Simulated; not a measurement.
# MoRb2F6, r2SCAN: a self-consistent calculation at fixed positions

Program: an electronic-structure code (development build), plane waves with its own PAW datasets. The cell is a known structure type with other elements put in, at an estimated volume. It was generated, and needn't be a real material.

## Input

Lengths are in Å, energies in eV and positions fractional. Keys for the starting density, mixing and convergence are left out.

```yaml
crystal:
  lattice:
    - [0.0, 4.339997, 4.339997]
    - [4.339997, 0.0, 4.339997]
    - [4.339997, 4.339997, 0.0]
  atoms:
    - { symbol: Mo, position: [0.0, 0.0, 0.0] }
    - { symbol: Rb, position: [0.25, 0.25, 0.25] }
    - { symbol: Rb, position: [0.75, 0.75, 0.75] }
    - { symbol: F, position: [0.798, 0.202, 0.202] }
    - { symbol: F, position: [0.202, 0.798, 0.202] }
    - { symbol: F, position: [0.202, 0.798, 0.798] }
    - { symbol: F, position: [0.798, 0.202, 0.798] }
    - { symbol: F, position: [0.202, 0.202, 0.798] }
    - { symbol: F, position: [0.798, 0.798, 0.202] }
kpoints:
  mp_grid: { grid: [4, 4, 4], shift: [0.0, 0.0, 0.0] }
magnetization:
  spin_polarized: false
scf:
  occupations: { method: fermi_dirac, width: 0.0942 }
  lower_state_search: "off"
hamiltonian:
  pseudopotentials: { kind: paw }
  xc: r2scan
basis:
  ecutwfc: 500
```

## Result

- Free energy: -16385.8893 eV per cell, -1820.6544 eV per atom (its zero depends on the PAW datasets)
- Energy extrapolated to zero smearing: -16385.7220 eV per cell
- Valence electrons: 74
- k-points at the start of the run: 8
- Spin: not polarised

Electrons near each atom are the smooth valence density's integral over a sphere (radii in Å: Mo 1.40, Rb 1.40, F 0.96). The spheres may overlap, only waves up to 11 Å⁻¹ are summed, and the values aren't ionic charges.

| Atom | Electrons |
|---|---|
| Mo 1 | 16.12 |
| Rb 2 | 7.44 |
| Rb 3 | 7.44 |
| F 4 | 6.90 |
| F 5 | 6.90 |
| F 6 | 6.90 |
| F 7 | 6.90 |
| F 8 | 6.90 |
| F 9 | 6.90 |

Long-wave Fourier components of the smooth valence density, as its integral over the cell times exp(-iG·r), in electrons:

| h k l | d, Å | Re | Im |
|---|---|---|---|
| 0 0 1 | 5.011 | 22.3 | 0.00 |
| 0 1 0 | 5.011 | 22.3 | 0.00 |
| 1 0 0 | 5.011 | 22.3 | 0.00 |
| 1 1 1 | 5.011 | 22.3 | 0.00 |
| 0 1 1 | 4.340 | 13.1 | 0.00 |
| 1 0 1 | 4.340 | 13.1 | 0.00 |
| 1 1 0 | 4.340 | 13.1 | 0.00 |
| 1 2 1 | 3.069 | 9.16 | 0.00 |
| 2 1 1 | 3.069 | 9.16 | 0.00 |
| 0 1 -1 | 3.069 | 9.16 | 0.00 |
| 1 0 -1 | 3.069 | 9.16 | 0.00 |
| 1 1 2 | 3.069 | 9.16 | 0.00 |
| 1 -1 0 | 3.069 | 9.16 | 0.00 |
| 0 1 2 | 2.617 | 4.67 | 0.00 |

This state isn't known to be the ground state.
